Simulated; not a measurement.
# NaBr6YCs2, a composed functional: a self-consistent calculation at fixed positions

Program: an electronic-structure code (development build), plane waves with its own PAW datasets. The cell is disordered. It was generated, and needn't be a real material.

## Input

Lengths are in Å, energies in eV and positions fractional. Keys for the starting density, mixing and convergence are left out.

```yaml
crystal:
  lattice:
    - [6.631735, 0.241895, 1.389394]
    - [-0.635671, 7.189564, -1.364193]
    - [-0.154515, 0.012446, 7.630116]
  atoms:
    - { symbol: Na, position: [0.933357, 0.045038, 0.725885] }
    - { symbol: Br, position: [0.444639, 0.455546, 0.989645] }
    - { symbol: Br, position: [0.782139, 0.588695, 0.773183] }
    - { symbol: Br, position: [0.50068, 0.306358, 0.284491] }
    - { symbol: Br, position: [0.676363, 0.032765, 0.433792] }
    - { symbol: Br, position: [0.932182, 0.342945, 0.467049] }
    - { symbol: Br, position: [0.378108, 0.169528, 0.711939] }
    - { symbol: "Y", position: [0.539276, 0.908326, 0.050052] }
    - { symbol: Cs, position: [0.309071, 0.662856, 0.625445] }
    - { symbol: Cs, position: [0.989948, 0.678511, 0.179996] }
kpoints:
  mp_grid: { grid: [3, 3, 3], shift: [0.5, 0.5, 0.5] }
magnetization:
  spin_polarized: false
scf:
  occupations: { method: fermi_dirac }
  lower_state_search: "off"
hamiltonian:
  pseudopotentials: { kind: paw }
  xc: { exchange: b88, correlation: lda }
basis:
  ecutwfc: 420
```

## Result

- Free energy: -33934.3144 eV per cell, -3393.4314 eV per atom (its zero depends on the PAW datasets)
- Energy extrapolated to zero smearing: -33934.1673 eV per cell
- Valence electrons: 80
- k-points at the start of the run: 14
- Spin: not polarised

Electrons near each atom are the smooth valence density's integral over a sphere (radii in Å: Na 1.40, Br 1.40, Y 1.40, Cs 1.40). The spheres may overlap, only waves up to 11 Å⁻¹ are summed, and the values aren't ionic charges.

| Atom | Electrons |
|---|---|
| Na 1 | 8.15 |
| Br 2 | 6.12 |
| Br 3 | 6.12 |
| Br 4 | 6.10 |
| Br 5 | 6.13 |
| Br 6 | 6.15 |
| Br 7 | 6.11 |
| Y 8 | 8.69 |
| Cs 9 | 6.72 |
| Cs 10 | 6.71 |

Long-wave Fourier components of the smooth valence density, as its integral over the cell times exp(-iG·r), in electrons:

| h k l | d, Å | Re | Im |
|---|---|---|---|
| 0 0 1 | 7.391 | -2.00 | 6.53 |
| 0 1 0 | 7.211 | 1.04 | -0.72 |
| 1 0 0 | 6.652 | -8.62 | 6.95 |
| 0 1 -1 | 5.664 | -1.79 | 6.66 |
| 1 0 1 | 5.433 | -7.06 | 3.44 |
| 1 -1 0 | 5.032 | -2.43 | 2.62 |
| 0 1 1 | 4.772 | -1.28 | 12.8 |
| 1 1 0 | 4.759 | -1.74 | 9.71 |
| 1 -1 1 | 4.745 | 3.41 | 5.50 |
| 1 0 -1 | 4.568 | -11.5 | -6.02 |
| 1 1 1 | 4.022 | 2.17 | 7.11 |
| 1 1 -1 | 3.980 | -13.8 | -6.36 |
| 1 -1 -1 | 3.748 | 8.98 | -13.4 |
| 0 0 2 | 3.696 | -5.18 | -7.39 |

This state isn't known to be the ground state.
